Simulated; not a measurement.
# Cs2FeF6Sr, r2SCAN +U: a self-consistent calculation at fixed positions

Program: an electronic-structure code (development build), plane waves with its own PAW datasets. The cell is a slab in vacuum. It was generated, and needn't be a real material.

## Input

Lengths are in Å, energies in eV and positions fractional. Keys for the starting density, mixing and convergence are left out.

```yaml
crystal:
  lattice:
    - [6.137686, 0.0, 0.0]
    - [3.021044, -5.598239, 0.0]
    - [0.0, 0.0, 20.82671243]
  atoms:
    - { symbol: Cs, position: [0.390519, 0.353353, 0.45999264] }
    - { symbol: Cs, position: [0.028516, 0.09059, 0.5918703] }
    - { symbol: Fe, position: [0.059754, 0.033235, 0.40812971] }
    - { symbol: F, position: [0.364636, 0.869701, 0.45037942] }
    - { symbol: F, position: [0.876568, 0.366957, 0.46254156] }
    - { symbol: F, position: [0.04121, 0.583891, 0.58431326] }
    - { symbol: F, position: [0.461996, 0.133338, 0.59087062] }
    - { symbol: F, position: [0.499151, 0.549828, 0.58656983] }
    - { symbol: F, position: [0.862438, 0.887999, 0.44960555] }
    - { symbol: Sr, position: [0.710162, 0.665214, 0.51785142] }
kpoints:
  mp_grid: { grid: [4, 3, 1], shift: [0.5, 0.5, 0.0] }
magnetization:
  spin_polarized: false
scf:
  occupations: { method: fermi_dirac, width: 0.0222 }
  lower_state_search: "off"
hamiltonian:
  pseudopotentials: { kind: paw }
  xc: r2scan
  hubbard:
    projectors: all-electron-ortho-atomic
    sites: [{ species: Fe, l: d, u_eff: 5.59 }]
efield:
  axis: 3
  dipole_correction: true
basis:
  ecutwfc: 500
```

## Result

- Free energy: -24274.0665 eV per cell, -2427.4066 eV per atom (its zero depends on the PAW datasets)
- Energy extrapolated to zero smearing: -24274.0575 eV per cell
- Valence electrons: 86
- k-points at the start of the run: 6
- Spin: not polarised

Electrons near each atom are the smooth valence density's integral over a sphere (radii in Å: Cs 1.40, Fe 1.40, F 0.96, Sr 1.40). The spheres may overlap, only waves up to 11 Å⁻¹ are summed, and the values aren't ionic charges.

| Atom | Electrons |
|---|---|
| Cs 1 | 6.68 |
| Cs 2 | 6.68 |
| Fe 3 | 15.16 |
| F 4 | 6.75 |
| F 5 | 6.77 |
| F 6 | 6.67 |
| F 7 | 6.60 |
| F 8 | 6.67 |
| F 9 | 6.70 |
| Sr 10 | 8.32 |

Eigenvalues of the Hubbard occupation matrices (for one spin):

- Fe 3 3d: 0.07 0.10 0.99 1.00 1.00

Long-wave Fourier components of the smooth valence density, as its integral over the cell times exp(-iG·r), in electrons:

| h k l | d, Å | Re | Im |
|---|---|---|---|
| 0 0 1 | 20.827 | -76.8 | 0.30 |
| 0 0 2 | 10.413 | 52.4 | 0.89 |
| 0 0 3 | 6.942 | -21.1 | -4.29 |
| 0 1 0 | 5.598 | 8.67 | 0.03 |
| 0 1 1 | 5.406 | -6.51 | -10.8 |
| 0 1 -1 | 5.406 | -6.33 | 9.00 |
| 1 0 0 | 5.401 | 10.2 | -1.49 |
| 1 1 0 | 5.363 | 7.51 | -10.9 |
| 1 0 1 | 5.228 | -9.31 | -7.63 |
| 1 0 -1 | 5.228 | -7.28 | 7.74 |
| 0 0 4 | 5.207 | -7.27 | 9.33 |
| 1 1 1 | 5.193 | -10.3 | 3.14 |
| 1 1 -1 | 5.193 | -0.71 | 16.6 |
| 0 1 2 | 4.931 | 1.13 | 20.1 |

This state isn't known to be the ground state.
